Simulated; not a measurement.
# Se2, PBE: a self-consistent calculation at fixed positions

Program: an electronic-structure code (development build), plane waves with its own PAW datasets. The system is an isolated atom, molecule or cluster in a periodic box.

## Input

Lengths are in Å, energies in eV and positions fractional. Keys for the starting density, mixing and convergence are left out.

```yaml
crystal:
  lattice:
    - [10.083458, 0.0, 0.0]
    - [0.0, 9.755695, 0.0]
    - [0.0, 0.0, 6.515462]
  atoms:
    - { symbol: Se, position: [0.610599, 0.593555, 0.216128] }
    - { symbol: Se, position: [0.655511, 0.808389, 0.027094] }
kpoints:
  mp_grid: { grid: [1, 1, 1], shift: [0.0, 0.0, 0.0] }
magnetization:
  spin_polarized: false
scf:
  occupations: { method: fermi_dirac }
  lower_state_search: "off"
hamiltonian:
  pseudopotentials: { kind: paw }
  xc: pbe
basis:
  ecutwfc: 420
```

## Result

- Free energy: -10936.1531 eV per cell, -5468.0766 eV per atom (its zero depends on the PAW datasets)
- Energy extrapolated to zero smearing: -10936.0146 eV per cell
- Valence electrons: 32
- k-points at the start of the run: 1
- Spin: not polarised

Electrons near each atom are the smooth valence density's integral over a sphere (radii in Å: Se 1.40). The spheres may overlap, only waves up to 11 Å⁻¹ are summed, and the values aren't ionic charges.

| Atom | Electrons |
|---|---|
| Se 1 | 14.62 |
| Se 2 | 14.63 |

Long-wave Fourier components of the smooth valence density, as its integral over the cell times exp(-iG·r), in electrons:

| h k l | d, Å | Re | Im |
|---|---|---|---|
| 1 0 0 | 10.084 | -20.3 | 22.5 |
| 0 1 0 | 9.756 | -7.26 | 22.8 |
| 1 1 0 | 7.011 | -10.2 | -17.5 |
| 1 -1 0 | 7.011 | 23.0 | 10.5 |
| 0 0 1 | 6.516 | 17.4 | -16.6 |
| 1 0 1 | 5.472 | 0.73 | 25.0 |
| 1 0 -1 | 5.472 | -20.7 | 1.49 |
| 0 1 1 | 5.418 | 12.2 | 24.8 |
| 0 1 -1 | 5.418 | -7.39 | 4.03 |
| 2 0 0 | 5.042 | -2.64 | -26.0 |
| 0 2 0 | 4.878 | -4.94 | -3.50 |
| 1 1 1 | 4.773 | -25.1 | -7.17 |
| 1 1 -1 | 4.773 | 1.04 | -4.31 |
| 1 -1 1 | 4.773 | 11.0 | -3.84 |

This state isn't known to be the ground state.
